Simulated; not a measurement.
# Cd2SrSb2, PBE: a self-consistent calculation at fixed positions

Program: an electronic-structure code (development build), plane waves with its own PAW datasets. The cell is a crystal's, with a point defect. It was generated, and needn't be a real material.

## Input

Lengths are in Å, energies in eV and positions fractional. Keys for the starting density, mixing and convergence are left out.

```yaml
crystal:
  lattice:
    - [2.291538, 3.961127, -0.000754]
    - [-2.279273, 3.954046, -0.007481]
    - [0.011175, -0.007897, 7.616155]
  atoms:
    - { symbol: Cd, position: [0.897343, 0.061249, 0.017891] }
    - { symbol: Sr, position: [0.364443, 0.311752, 0.643141] }
    - { symbol: Cd, position: [0.605752, 0.684823, 0.40475] }
    - { symbol: Sb, position: [0.262903, 0.412052, 0.22348] }
    - { symbol: Sb, position: [0.65772, 0.692405, 0.764789] }
kpoints:
  mp_grid: { grid: [5, 5, 3], shift: [0.5, 0.0, 0.0] }
magnetization:
  spin_polarized: false
scf:
  occupations: { method: fermi_dirac }
  lower_state_search: "off"
hamiltonian:
  pseudopotentials: { kind: paw }
  xc: pbe
basis:
  ecutwfc: 420
```

## Result

- Free energy: -33021.6423 eV per cell, -6604.3285 eV per atom (its zero depends on the PAW datasets)
- Energy extrapolated to zero smearing: -33021.6283 eV per cell
- Valence electrons: 80
- k-points at the start of the run: 38
- Spin: not polarised

Electrons near each atom are the smooth valence density's integral over a sphere (radii in Å: Cd 1.40, Sr 1.40, Sb 1.40). The spheres may overlap, only waves up to 11 Å⁻¹ are summed, and the values aren't ionic charges.

| Atom | Electrons |
|---|---|
| Cd 1 | 18.60 |
| Sr 2 | 8.36 |
| Cd 3 | 18.83 |
| Sb 4 | 13.14 |
| Sb 5 | 13.41 |

Long-wave Fourier components of the smooth valence density, as its integral over the cell times exp(-iG·r), in electrons:

| h k l | d, Å | Re | Im |
|---|---|---|---|
| 0 0 1 | 7.616 | 1.30 | -5.66 |
| 1 0 0 | 3.963 | -10.7 | 12.7 |
| 1 1 0 | 3.958 | -2.87 | -4.78 |
| 0 1 0 | 3.953 | -7.10 | 7.34 |
| 0 0 2 | 3.808 | -1.29 | 3.62 |
| 1 0 1 | 3.518 | 14.1 | 0.70 |
| 1 1 -1 | 3.515 | 12.0 | 16.1 |
| 1 0 -1 | 3.514 | 31.8 | 5.33 |
| 0 1 -1 | 3.514 | 21.7 | -18.6 |
| 1 1 1 | 3.509 | 23.0 | 10.4 |
| 0 1 1 | 3.503 | 14.4 | -8.53 |
| 1 0 2 | 2.748 | -0.68 | 2.47 |
| 0 1 -2 | 2.747 | 37.6 | 0.96 |
| 1 1 -2 | 2.747 | 0.10 | 1.02 |

This state isn't known to be the ground state.
